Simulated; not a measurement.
# O8S2Cu2, PBE +U: a self-consistent calculation at fixed positions

Program: an electronic-structure code (development build), plane waves with its own PAW datasets. The cell is a known structure type with other elements put in, at an estimated volume. It was generated, and needn't be a real material.

## Input

Lengths are in Å, energies in eV and positions fractional. Keys for the starting density, mixing and convergence are left out.

```yaml
crystal:
  lattice:
    - [4.425834, 0.0, 0.0]
    - [0.0, 4.445523, 0.0]
    - [0.0, 0.0, 6.177629]
  atoms:
    - { symbol: O, position: [0.36, 0.6703, 0.0] }
    - { symbol: O, position: [0.64, 0.1703, 0.5] }
    - { symbol: S, position: [0.6657, 0.7306, 0.0] }
    - { symbol: S, position: [0.3343, 0.2306, 0.5] }
    - { symbol: O, position: [0.7009, 0.0421, 0.0] }
    - { symbol: O, position: [0.2991, 0.5421, 0.5] }
    - { symbol: Cu, position: [0.14161, 0.25, 0.0], spin: 1.0 }
    - { symbol: Cu, position: [0.85839, 0.75, 0.5], spin: 1.0 }
    - { symbol: O, position: [0.8052, 0.6013, 0.1798] }
    - { symbol: O, position: [0.8052, 0.6013, 0.8202] }
    - { symbol: O, position: [0.1948, 0.1013, 0.6798] }
    - { symbol: O, position: [0.1948, 0.1013, 0.3202] }
kpoints:
  mp_grid: { grid: [4, 4, 3], shift: [0.0, 0.5, 0.5] }
magnetization:
  spin_polarized: true
scf:
  occupations: { method: cold, width: 0.1146 }
hamiltonian:
  pseudopotentials: { kind: paw }
  xc: pbe
  hubbard:
    sites: [{ species: Cu, l: d, u_eff: 6.23 }]
    projectors: all-electron-ortho-atomic
basis:
  ecutwfc: 420
```

## Result

- Free energy: -19580.5662 eV per cell, -1631.7139 eV per atom (its zero depends on the PAW datasets)
- Energy extrapolated to zero smearing: -19580.5662 eV per cell
- Valence electrons: 98
- k-points at the start of the run: 12
- Spin: collinear
- Total spin moment of the cell: about 2.0 μB

Electrons near each atom are the smooth valence density's integral over a sphere (radii in Å: O 0.95, S 1.32, Cu 1.40). The spheres may overlap, only waves up to 11 Å⁻¹ are summed, and the values aren't ionic charges. The spin moments are the program's own, from other spheres that don't overlap.

| Atom | Electrons | Spin moment, μB |
|---|---|---|
| O 1 | 6.13 | 0.05 |
| O 2 | 6.13 | 0.05 |
| S 3 | 12.16 | 0.00 |
| S 4 | 12.16 | 0.00 |
| O 5 | 6.09 | 0.06 |
| O 6 | 6.09 | 0.06 |
| Cu 7 | 18.12 | 0.72 |
| Cu 8 | 18.12 | 0.72 |
| O 9 | 6.11 | 0.04 |
| O 10 | 6.11 | 0.04 |
| O 11 | 6.11 | 0.04 |
| O 12 | 6.11 | 0.04 |

Long-wave Fourier components of the smooth valence density, as its integral over the cell times exp(-iG·r), in electrons:

| h k l | d, Å | Re | Im |
|---|---|---|---|
| 1 0 0 | 4.426 | 14.1 | 0.00 |
| 0 1 1 | 3.608 | -2.73 | -13.8 |
| 0 1 -1 | 3.608 | -2.73 | -13.8 |
| 1 0 1 | 3.598 | 0.00 | -9.08 |
| 1 0 -1 | 3.598 | 0.00 | -9.08 |
| 1 1 0 | 3.136 | -28.6 | -2.58 |
| 1 -1 0 | 3.136 | 28.6 | -2.58 |
| 0 0 2 | 3.089 | 40.4 | 0.00 |
| 1 1 1 | 2.797 | -1.72 | -22.2 |
| 1 1 -1 | 2.797 | -1.72 | -22.2 |
| 1 -1 1 | 2.797 | -1.72 | 22.2 |
| 1 -1 -1 | 2.797 | -1.72 | 22.2 |
| 1 0 2 | 2.533 | 4.14 | 0.00 |
| 1 0 -2 | 2.533 | 4.14 | 0.00 |

This state isn't known to be the ground state.
